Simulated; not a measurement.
# Sr2B4Ir4, PBE: a self-consistent calculation at fixed positions

Program: an electronic-structure code (development build), plane waves with its own PAW datasets. The cell is strained, with displaced atoms. It was generated, and needn't be a real material.

## Input

Lengths are in Å, energies in eV and positions fractional. Keys for the starting density, mixing and convergence are left out.

```yaml
crystal:
  lattice:
    - [0.054521, 4.678088, 3.21661]
    - [-0.020345, -4.48111, 2.909263]
    - [5.388779, -0.055806, -3.032534]
  atoms:
    - { symbol: Sr, position: [0.025133, 0.037212, 0.012639] }
    - { symbol: Sr, position: [0.742809, 0.286482, 0.501566] }
    - { symbol: B, position: [0.355517, 0.720682, 0.97776] }
    - { symbol: B, position: [0.692023, 0.317153, 0.985579] }
    - { symbol: B, position: [0.389855, 0.535398, 0.487102] }
    - { symbol: B, position: [0.120311, 0.945679, 0.493072] }
    - { symbol: Ir, position: [0.386909, 0.324107, 0.746608] }
    - { symbol: Ir, position: [0.66809, 0.633568, 0.27844] }
    - { symbol: Ir, position: [0.405782, 0.915968, 0.774976] }
    - { symbol: Ir, position: [0.094938, 0.632543, 0.248154] }
kpoints:
  mp_grid: { grid: [4, 4, 4], shift: [0.5, 0.0, 0.5] }
magnetization:
  spin_polarized: false
scf:
  occupations: { method: gaussian, width: 0.0161 }
  lower_state_search: "off"
hamiltonian:
  pseudopotentials: { kind: paw }
  xc: pbe
basis:
  ecutwfc: 420
```

## Result

- Free energy: -55453.8763 eV per cell, -5545.3876 eV per atom (its zero depends on the PAW datasets)
- Energy extrapolated to zero smearing: -55453.8763 eV per cell
- Valence electrons: 100
- k-points at the start of the run: 32
- Spin: not polarised

Electrons near each atom are the smooth valence density's integral over a sphere (radii in Å: Sr 1.40, B 1.15, Ir 1.40). The spheres may overlap, only waves up to 11 Å⁻¹ are summed, and the values aren't ionic charges.

| Atom | Electrons |
|---|---|
| Sr 1 | 8.18 |
| Sr 2 | 8.24 |
| B 3 | 3.07 |
| B 4 | 3.69 |
| B 5 | 2.83 |
| B 6 | 3.86 |
| Ir 7 | 16.86 |
| Ir 8 | 16.24 |
| Ir 9 | 16.98 |
| Ir 10 | 16.54 |

Long-wave Fourier components of the smooth valence density, as its integral over the cell times exp(-iG·r), in electrons:

| h k l | d, Å | Re | Im |
|---|---|---|---|
| 0 0 1 | 5.405 | -0.51 | -0.26 |
| 1 0 0 | 4.752 | -12.7 | -8.84 |
| 1 0 -1 | 4.686 | -15.1 | 18.7 |
| 1 -1 0 | 4.572 | -1.32 | -13.5 |
| 0 1 0 | 4.490 | -8.51 | 7.63 |
| 0 1 -1 | 4.490 | -14.3 | -18.8 |
| 1 -1 1 | 3.518 | 2.39 | 1.12 |
| 1 -1 -1 | 3.464 | 2.29 | 3.96 |
| 1 1 -1 | 3.058 | -0.04 | 0.84 |
| 1 0 1 | 2.995 | 18.0 | -25.3 |
| 1 0 -2 | 2.946 | 15.9 | 16.6 |
| 0 1 1 | 2.910 | 25.1 | 18.8 |
| 0 1 -2 | 2.910 | 16.2 | -14.2 |
| 2 -1 0 | 2.725 | -5.25 | 7.52 |

This state isn't known to be the ground state.
